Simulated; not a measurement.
# CuAg2Se2, PBE: a self-consistent calculation at fixed positions

Program: an electronic-structure code (development build), plane waves with its own PAW datasets. The cell is a crystal's, with a point defect. It was generated, and needn't be a real material.

## Input

Lengths are in Å, energies in eV and positions fractional. Keys for the starting density, mixing and convergence are left out.

```yaml
crystal:
  lattice:
    - [4.118513, 0.013903, 0.003204]
    - [0.013784, 4.056447, -0.001022]
    - [0.004925, -0.001584, 6.372012]
  atoms:
    - { symbol: Cu, position: [0.761395, 0.274403, 0.894734] }
    - { symbol: Ag, position: [0.285653, 0.248347, 0.458084] }
    - { symbol: Ag, position: [0.716123, 0.739924, 0.533212] }
    - { symbol: Se, position: [0.246926, 0.256994, 0.899459] }
    - { symbol: Se, position: [0.787359, 0.736134, 0.138247] }
kpoints:
  mp_grid: { grid: [5, 5, 3], shift: [0.0, 0.5, 0.0] }
magnetization:
  spin_polarized: false
scf:
  occupations: { method: fermi_dirac }
  lower_state_search: "off"
hamiltonian:
  pseudopotentials: { kind: paw }
  xc: pbe
basis:
  ecutwfc: 420
```

## Result

- Free energy: -32742.0368 eV per cell, -6548.4074 eV per atom (its zero depends on the PAW datasets)
- Energy extrapolated to zero smearing: -32741.9847 eV per cell
- Valence electrons: 89
- k-points at the start of the run: 38
- Spin: not polarised

Electrons near each atom are the smooth valence density's integral over a sphere (radii in Å: Cu 1.40, Ag 1.40, Se 1.40). The spheres may overlap, only waves up to 11 Å⁻¹ are summed, and the values aren't ionic charges.

| Atom | Electrons |
|---|---|
| Cu 1 | 19.27 |
| Ag 2 | 17.87 |
| Ag 3 | 18.00 |
| Se 4 | 15.46 |
| Se 5 | 14.90 |

Long-wave Fourier components of the smooth valence density, as its integral over the cell times exp(-iG·r), in electrons:

| h k l | d, Å | Re | Im |
|---|---|---|---|
| 0 0 1 | 6.372 | 1.70 | 7.43 |
| 1 0 0 | 4.118 | -2.18 | 15.9 |
| 0 1 0 | 4.056 | -4.94 | -16.0 |
| 1 0 1 | 3.461 | 8.71 | 8.69 |
| 1 0 -1 | 3.456 | 8.62 | 10.8 |
| 0 1 -1 | 3.423 | -21.0 | -12.8 |
| 0 1 1 | 3.421 | 16.6 | -15.1 |
| 0 0 2 | 3.186 | 28.6 | 15.3 |
| 1 1 0 | 2.900 | -30.9 | -2.14 |
| 1 -1 0 | 2.880 | 30.3 | -4.85 |
| 1 1 1 | 2.640 | 21.8 | 9.81 |
| 1 1 -1 | 2.639 | 13.5 | -11.0 |
| 1 -1 1 | 2.626 | -21.4 | -11.7 |
| 1 -1 -1 | 2.623 | -15.2 | 8.69 |

This state isn't known to be the ground state.
